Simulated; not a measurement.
# NSc, r2SCAN: a self-consistent calculation at fixed positions

Program: an electronic-structure code (development build), plane waves with its own PAW datasets. The cell is a known structure type with other elements put in, at an estimated volume. It was generated, and needn't be a real material.

## Input

Lengths are in Å, energies in eV and positions fractional. Keys for the starting density, mixing and convergence are left out.

```yaml
crystal:
  lattice:
    - [0.0, 2.312405, 2.312405]
    - [2.312405, 0.0, 2.312405]
    - [2.312405, 2.312405, 0.0]
  atoms:
    - { symbol: "N", position: [0.5, 0.5, 0.5] }
    - { symbol: Sc, position: [0.0, 0.0, 0.0] }
kpoints:
  mp_grid: { grid: [7, 7, 7], shift: [0.0, 0.0, 0.0] }
magnetization:
  spin_polarized: false
scf:
  occupations: { method: fermi_dirac, width: 0.0331 }
  lower_state_search: "off"
hamiltonian:
  pseudopotentials: { kind: paw }
  xc: r2scan
basis:
  ecutwfc: 500
```

## Result

- Free energy: -2529.6801 eV per cell, -1264.8401 eV per atom (its zero depends on the PAW datasets)
- Energy extrapolated to zero smearing: -2529.6801 eV per cell
- Valence electrons: 16
- k-points at the start of the run: 20
- Spin: not polarised

Electrons near each atom are the smooth valence density's integral over a sphere (radii in Å: N 1.02, Sc 1.40). The spheres may overlap, only waves up to 11 Å⁻¹ are summed, and the values aren't ionic charges.

| Atom | Electrons |
|---|---|
| N 1 | 4.88 |
| Sc 2 | 9.71 |

Long-wave Fourier components of the smooth valence density, as its integral over the cell times exp(-iG·r), in electrons:

| h k l | d, Å | Re | Im |
|---|---|---|---|
| 0 0 1 | 2.670 | 2.51 | 0.00 |
| 0 1 0 | 2.670 | 2.51 | 0.00 |
| 1 0 0 | 2.670 | 2.51 | 0.00 |
| 1 1 1 | 2.670 | 2.51 | 0.00 |
| 0 1 1 | 2.312 | 7.54 | 0.00 |
| 1 0 1 | 2.312 | 7.54 | 0.00 |
| 1 1 0 | 2.312 | 7.54 | 0.00 |
| 1 1 2 | 1.635 | 4.13 | 0.00 |
| 1 2 1 | 1.635 | 4.13 | 0.00 |
| 1 -1 0 | 1.635 | 4.13 | 0.00 |
| 2 1 1 | 1.635 | 4.13 | 0.00 |
| 0 1 -1 | 1.635 | 4.13 | 0.00 |
| 1 0 -1 | 1.635 | 4.13 | 0.00 |
| 0 1 2 | 1.394 | 1.22 | 0.00 |

This state isn't known to be the ground state.
